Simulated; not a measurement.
# Os2As4AuTe2, a composed functional +U: a self-consistent calculation at fixed positions

Program: an electronic-structure code (development build), plane waves with its own PAW datasets. The cell is a stack of two films. It was generated, and needn't be a real material.

## Input

Lengths are in Å, energies in eV and positions fractional. Keys for the starting density, mixing and convergence are left out.

```yaml
crystal:
  lattice:
    - [3.718142, -0.007555, -0.015101]
    - [0.010215, -5.767053, 0.016216]
    - [-0.038965, -0.026854, 9.511687]
  atoms:
    - { symbol: Os, position: [0.897492, 0.797408, 0.398915], spin: 2.0 }
    - { symbol: Os, position: [0.405077, 0.283143, 0.141299], spin: -2.0 }
    - { symbol: As, position: [0.891971, 0.157569, 0.499385], spin: 0.0 }
    - { symbol: As, position: [0.880403, 0.418968, 0.304398], spin: 0.0 }
    - { symbol: As, position: [0.381778, 0.940864, 0.21564], spin: 0.0 }
    - { symbol: As, position: [0.386371, 0.671662, 0.04408], spin: 0.0 }
    - { symbol: Au, position: [0.242664, 0.087635, 0.918133], spin: 0.0 }
    - { symbol: Te, position: [0.780214, 0.791211, 0.775614], spin: 0.0 }
    - { symbol: Te, position: [0.2641, 0.373571, 0.641463], spin: 0.0 }
kpoints:
  mp_grid: { grid: [5, 3, 2], shift: [0.0, 0.0, 0.5] }
magnetization:
  spin_polarized: true
scf:
  occupations: { method: fermi_dirac }
hamiltonian:
  pseudopotentials: { kind: paw }
  xc: { exchange: r2scan, correlation: pbesol }
  hubbard: { projectors: atomic, sites: [{ species: Os, l: d, u_eff: 1.33 }] }
basis:
  ecutwfc: 500
```

## Result

- Free energy: -69478.7543 eV per cell, -7719.8616 eV per atom (its zero depends on the PAW datasets)
- Energy extrapolated to zero smearing: -69478.6629 eV per cell
- Valence electrons: 143
- k-points at the start of the run: 15
- Spin: collinear
- Total spin moment of the cell: about 0.7 μB

Electrons near each atom are the smooth valence density's integral over a sphere (radii in Å: Os 1.40, As 1.40, Au 1.40, Te 1.40). The spheres may overlap, only waves up to 11 Å⁻¹ are summed, and the values aren't ionic charges. The spin moments are the program's own, from other spheres that don't overlap.

| Atom | Electrons | Spin moment, μB |
|---|---|---|
| Os 1 | 14.87 | 0.54 |
| Os 2 | 15.34 | -0.04 |
| As 3 | 14.58 | 0.00 |
| As 4 | 14.40 | 0.00 |
| As 5 | 14.80 | -0.02 |
| As 6 | 14.18 | 0.02 |
| Au 7 | 17.91 | 0.00 |
| Te 8 | 14.00 | 0.00 |
| Te 9 | 14.18 | 0.00 |

Long-wave Fourier components of the smooth valence density, as its integral over the cell times exp(-iG·r), in electrons:

| h k l | d, Å | Re | Im |
|---|---|---|---|
| 0 0 1 | 9.511 | 3.77 | -16.7 |
| 0 1 0 | 5.767 | 11.0 | -6.60 |
| 0 1 1 | 4.944 | 4.71 | 10.2 |
| 0 1 -1 | 4.919 | 8.46 | 3.84 |
| 0 0 2 | 4.756 | -3.36 | 0.93 |
| 1 0 0 | 3.718 | 1.60 | -13.7 |
| 0 1 2 | 3.679 | -8.69 | 8.49 |
| 0 1 -2 | 3.659 | 20.7 | -23.0 |
| 1 0 -1 | 3.473 | -33.0 | -35.5 |
| 1 0 1 | 3.453 | -30.0 | -23.8 |
| 0 0 3 | 3.170 | -1.63 | 0.58 |
| 1 1 0 | 3.130 | -16.0 | -7.11 |
| 1 -1 0 | 3.119 | 15.6 | -1.35 |
| 1 1 -1 | 2.977 | 8.84 | -6.76 |

This state isn't known to be the ground state.
